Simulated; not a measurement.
# NiMnF6, a composed functional: a self-consistent calculation at fixed positions

Program: an electronic-structure code (development build), plane waves with its own PAW datasets. The cell is a known structure type with other elements put in, at an estimated volume. It was generated, and needn't be a real material.

## Input

Lengths are in Å, energies in eV and positions fractional. Keys for the starting density, mixing and convergence are left out.

```yaml
crystal:
  lattice:
    - [2.58278177, 4.47350172, 0.0]
    - [-2.58278177, 4.47350172, 0.0]
    - [0.0, -2.98233482, 4.49910029]
  atoms:
    - { symbol: Ni, position: [0.0, 0.0, 0.0] }
    - { symbol: Mn, position: [0.5, 0.5, 0.5] }
    - { symbol: F, position: [0.421, 0.809, 0.249] }
    - { symbol: F, position: [0.019, 0.421, 0.249] }
    - { symbol: F, position: [0.809, 0.019, 0.249] }
    - { symbol: F, position: [0.579, 0.191, 0.751] }
    - { symbol: F, position: [0.981, 0.579, 0.751] }
    - { symbol: F, position: [0.191, 0.981, 0.751] }
kpoints:
  mp_grid: { grid: [4, 4, 4], shift: [0.0, 0.0, 0.0] }
magnetization:
  spin_polarized: false
scf:
  occupations: { method: fermi_dirac, width: 0.0445 }
  lower_state_search: "off"
hamiltonian:
  pseudopotentials: { kind: paw }
  xc: { exchange: rpbe, correlation: none }
basis:
  ecutwfc: 420
```

## Result

- Free energy: -14488.1006 eV per cell, -1811.0126 eV per atom (its zero depends on the PAW datasets)
- Energy extrapolated to zero smearing: -14488.0500 eV per cell
- Valence electrons: 75
- k-points at the start of the run: 14
- Spin: not polarised

Electrons near each atom are the smooth valence density's integral over a sphere (radii in Å: Ni 1.38, Mn 1.40, F 0.96). The spheres may overlap, only waves up to 11 Å⁻¹ are summed, and the values aren't ionic charges.

| Atom | Electrons |
|---|---|
| Ni 1 | 17.80 |
| Mn 2 | 13.46 |
| F 3 | 6.60 |
| F 4 | 6.60 |
| F 5 | 6.60 |
| F 6 | 6.60 |
| F 7 | 6.60 |
| F 8 | 6.60 |

Long-wave Fourier components of the smooth valence density, as its integral over the cell times exp(-iG·r), in electrons:

| h k l | d, Å | Re | Im |
|---|---|---|---|
| 0 0 1 | 4.499 | 3.43 | 0.00 |
| 0 1 0 | 4.246 | 9.09 | 0.00 |
| 1 0 0 | 4.246 | 9.09 | 0.00 |
| 1 1 -1 | 4.246 | 9.09 | 0.00 |
| 0 1 -1 | 3.729 | 21.7 | 0.00 |
| 1 0 -1 | 3.729 | 21.7 | 0.00 |
| 1 1 0 | 3.729 | 21.7 | 0.00 |
| 0 1 1 | 2.694 | 25.6 | 0.00 |
| 1 0 1 | 2.694 | 25.6 | 0.00 |
| 1 1 -2 | 2.694 | 25.6 | 0.00 |
| 1 2 -1 | 2.583 | 8.46 | 0.00 |
| 1 -1 0 | 2.583 | 8.46 | 0.00 |
| 2 1 -1 | 2.583 | 8.46 | 0.00 |
| 0 1 -2 | 2.311 | -1.48 | 0.00 |

This state isn't known to be the ground state.
